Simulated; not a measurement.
# Rh2Zr2, PBE0: a self-consistent calculation at fixed positions

Program: an electronic-structure code (development build), plane waves with its own PAW datasets. The cell is a known structure type with other elements put in, then strained and with its atoms displaced. It was generated, and needn't be a real material.

## Input

Lengths are in Å, energies in eV and positions fractional. Keys for the starting density, mixing and convergence are left out.

```yaml
crystal:
  lattice:
    - [4.867954, 0.017361, 0.033223]
    - [0.015351, 4.17305, -0.007455]
    - [-0.390509, -0.006677, 3.037829]
  atoms:
    - { symbol: Rh, position: [0.693926, 0.265464, 0.09113], spin: 1.0 }
    - { symbol: Rh, position: [0.301786, 0.777361, 0.976043], spin: 1.0 }
    - { symbol: Zr, position: [0.242784, 0.227258, 0.461516] }
    - { symbol: Zr, position: [0.78946, 0.779076, 0.574145] }
kpoints:
  mp_grid: { grid: [2, 3, 4], shift: [0, 0, 0] }
magnetization:
  spin_polarized: true
scf:
  occupations: { method: fermi_dirac }
hamiltonian:
  pseudopotentials: { kind: paw }
  xc: pbe0
basis:
  ecutwfc: 420
```

## Result

The hybrid ran on the mesh above. Its free energy and density were then corrected to a 4×4×6 mesh, by adding the change that a PBE run showed between the two meshes.

- Free energy: -21182.1667 eV per cell, -5295.5417 eV per atom (its zero depends on the PAW datasets)
- Valence electrons: 58
- k-points at the start of the run: 14
- Spin: collinear, with every site's spin moment under 0.01 μB

Electrons near each atom are the smooth valence density's integral over a sphere (radii in Å: Rh 1.40, Zr 1.40). The spheres may overlap, only waves up to 11 Å⁻¹ are summed, and the values aren't ionic charges.

| Atom | Electrons |
|---|---|
| Rh 1 | 16.81 |
| Rh 2 | 16.86 |
| Zr 3 | 10.53 |
| Zr 4 | 10.41 |

Long-wave Fourier components of the smooth valence density, as its integral over the cell times exp(-iG·r), in electrons:

| h k l | d, Å | Re | Im |
|---|---|---|---|
| 1 0 0 | 4.832 | -6.80 | -0.40 |
| 0 1 0 | 4.173 | 3.64 | -0.18 |
| 1 1 0 | 3.169 | 8.84 | -1.09 |
| 1 -1 0 | 3.148 | -8.72 | -4.21 |
| 0 0 1 | 3.040 | 8.74 | -3.04 |
| 1 0 -1 | 2.726 | -10.2 | -2.81 |
| 0 1 -1 | 2.462 | 8.61 | 0.69 |
| 0 1 1 | 2.453 | -9.70 | 2.49 |
| 1 0 1 | 2.444 | -3.70 | 0.84 |
| 2 0 0 | 2.416 | -21.7 | 1.33 |
| 1 1 -1 | 2.290 | 19.9 | 0.99 |
| 1 -1 -1 | 2.275 | -19.2 | -4.66 |
| 1 1 1 | 2.109 | 18.9 | -5.96 |
| 1 -1 1 | 2.108 | -20.8 | 2.15 |

This state isn't known to be the ground state.
